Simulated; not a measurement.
# Ge6Mn6Sc, PBE: a self-consistent calculation at fixed positions

Program: an electronic-structure code (development build), plane waves with its own PAW datasets. The cell is disordered. It was generated, and needn't be a real material.

## Input

Lengths are in Å, energies in eV and positions fractional. Keys for the starting density, mixing and convergence are left out.

```yaml
crystal:
  lattice:
    - [7.012395, 0.270248, -0.088727]
    - [0.493251, 5.878259, -0.094508]
    - [-0.497431, -1.168774, 4.580851]
  atoms:
    - { symbol: Ge, position: [0.19217, 0.03402, 0.537888] }
    - { symbol: Ge, position: [0.055882, 0.220526, 0.183845] }
    - { symbol: Mn, position: [0.260491, 0.530112, 0.435171] }
    - { symbol: Mn, position: [0.832774, 0.044121, 0.407889] }
    - { symbol: Mn, position: [0.549589, 0.078445, 0.974546] }
    - { symbol: Mn, position: [0.822284, 0.386267, 0.862119] }
    - { symbol: Mn, position: [0.749568, 0.470949, 0.377751] }
    - { symbol: Mn, position: [0.523043, 0.842714, 0.441504] }
    - { symbol: Sc, position: [0.913949, 0.824048, 0.849765] }
    - { symbol: Ge, position: [0.474208, 0.500293, 0.027089] }
    - { symbol: Ge, position: [0.531026, 0.26583, 0.556262] }
    - { symbol: Ge, position: [0.273121, 0.895401, 0.040125] }
    - { symbol: Ge, position: [0.154878, 0.454017, 0.869271] }
kpoints:
  mp_grid: { grid: [3, 3, 4], shift: [0.0, 0.0, 0.0] }
magnetization:
  spin_polarized: false
scf:
  occupations: { method: fermi_dirac }
  lower_state_search: "off"
hamiltonian:
  pseudopotentials: { kind: paw }
  xc: pbe
basis:
  ecutwfc: 420
```

## Result

- Free energy: -51290.4345 eV per cell, -3945.4180 eV per atom (its zero depends on the PAW datasets)
- Energy extrapolated to zero smearing: -51290.1155 eV per cell
- Valence electrons: 185
- k-points at the start of the run: 19
- Spin: not polarised

Electrons near each atom are the smooth valence density's integral over a sphere (radii in Å: Ge 1.40, Mn 1.40, Sc 1.40). The spheres may overlap, only waves up to 11 Å⁻¹ are summed, and the values aren't ionic charges.

| Atom | Electrons |
|---|---|
| Ge 1 | 13.36 |
| Ge 2 | 13.69 |
| Mn 3 | 14.70 |
| Mn 4 | 14.78 |
| Mn 5 | 14.66 |
| Mn 6 | 14.88 |
| Mn 7 | 14.79 |
| Mn 8 | 14.80 |
| Sc 9 | 9.83 |
| Ge 10 | 13.60 |
| Ge 11 | 13.60 |
| Ge 12 | 13.50 |
| Ge 13 | 13.51 |

Long-wave Fourier components of the smooth valence density, as its integral over the cell times exp(-iG·r), in electrons:

| h k l | d, Å | Re | Im |
|---|---|---|---|
| 1 0 0 | 6.932 | -9.87 | -3.48 |
| 0 1 0 | 5.658 | -1.58 | -22.4 |
| 1 1 0 | 4.596 | 11.4 | -8.36 |
| 0 0 1 | 4.556 | -4.39 | -7.04 |
| 1 -1 0 | 4.198 | -12.1 | 5.64 |
| 0 1 -1 | 4.103 | -9.07 | 5.00 |
| 1 0 -1 | 3.991 | 5.72 | -10.5 |
| 1 1 -1 | 3.798 | 13.2 | 8.32 |
| 1 0 1 | 3.648 | 4.93 | -3.67 |
| 2 0 0 | 3.466 | -5.88 | -4.47 |
| 1 -1 1 | 3.313 | 7.03 | -13.4 |
| 0 1 1 | 3.172 | -6.46 | -6.63 |
| 2 1 0 | 3.085 | 1.71 | -9.36 |
| 1 -1 -1 | 2.902 | -26.5 | 3.95 |

This state isn't known to be the ground state.
